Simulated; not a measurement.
# N6La3V2, a composed functional: a self-consistent calculation at fixed positions

Program: an electronic-structure code (development build), plane waves with its own PAW datasets. The cell is strained, with displaced atoms. It was generated, and needn't be a real material.

## Input

Lengths are in Å, energies in eV and positions fractional. Keys for the starting density, mixing and convergence are left out.

```yaml
crystal:
  lattice:
    - [-0.051954, 3.865402, 0.083407]
    - [4.018839, -0.051954, -0.05384]
    - [2.122801, 1.690837, -10.349456]
  atoms:
    - { symbol: "N", position: [0.926748, 0.405776, 0.184806] }
    - { symbol: "N", position: [0.363641, 0.87864, 0.183949] }
    - { symbol: "N", position: [0.121893, 0.569383, 0.818227] }
    - { symbol: "N", position: [0.582235, 0.09506, 0.812076] }
    - { symbol: La, position: [0.007609, 0.006661, 0.000341] }
    - { symbol: V, position: [0.387032, 0.419849, 0.210158] }
    - { symbol: V, position: [0.608371, 0.622668, 0.778898] }
    - { symbol: "N", position: [0.289162, 0.3097, 0.392918] }
    - { symbol: "N", position: [0.688745, 0.63113, 0.614861] }
    - { symbol: La, position: [0.826254, 0.820636, 0.348258] }
    - { symbol: La, position: [0.215312, 0.200043, 0.624589] }
kpoints:
  mp_grid: { grid: [5, 5, 2], shift: [0.5, 0.5, 0.0] }
magnetization:
  spin_polarized: false
scf:
  occupations: { method: cold, width: 0.0315 }
  lower_state_search: "off"
hamiltonian:
  pseudopotentials: { kind: paw }
  xc: { exchange: rpbe, correlation: pbe }
basis:
  ecutwfc: 420
```

## Result

- Free energy: -26938.4811 eV per cell, -2448.9528 eV per atom (its zero depends on the PAW datasets)
- Energy extrapolated to zero smearing: -26938.4814 eV per cell
- Valence electrons: 89
- k-points at the start of the run: 26
- Spin: not polarised

Electrons near each atom are the smooth valence density's integral over a sphere (radii in Å: N 1.02, La 1.40, V 1.40). The spheres may overlap, only waves up to 11 Å⁻¹ are summed, and the values aren't ionic charges.

| Atom | Electrons |
|---|---|
| N 1 | 4.93 |
| N 2 | 4.94 |
| N 3 | 4.85 |
| N 4 | 4.81 |
| La 5 | 8.20 |
| V 6 | 13.45 |
| V 7 | 13.46 |
| N 8 | 4.83 |
| N 9 | 4.94 |
| La 10 | 8.29 |
| La 11 | 8.31 |

Long-wave Fourier components of the smooth valence density, as its integral over the cell times exp(-iG·r), in electrons:

| h k l | d, Å | Re | Im |
|---|---|---|---|
| 0 0 1 | 10.354 | 2.78 | -0.74 |
| 0 0 2 | 5.177 | -25.4 | -1.90 |
| 0 1 1 | 3.963 | -3.52 | 1.44 |
| 0 1 0 | 3.924 | -10.3 | 0.67 |
| 1 0 0 | 3.825 | -7.28 | -3.30 |
| 1 0 1 | 3.768 | -7.00 | -3.82 |
| 0 1 2 | 3.512 | 10.6 | -1.03 |
| 0 0 3 | 3.451 | -8.18 | 0.67 |
| 0 1 -1 | 3.433 | 8.70 | 1.43 |
| 1 0 -1 | 3.432 | 11.3 | 2.77 |
| 1 0 2 | 3.312 | 9.27 | 0.41 |
| 0 1 3 | 2.922 | 18.8 | -0.72 |
| 1 0 -2 | 2.885 | 19.0 | -1.92 |
| 0 1 -2 | 2.847 | 18.6 | -6.01 |

This state isn't known to be the ground state.
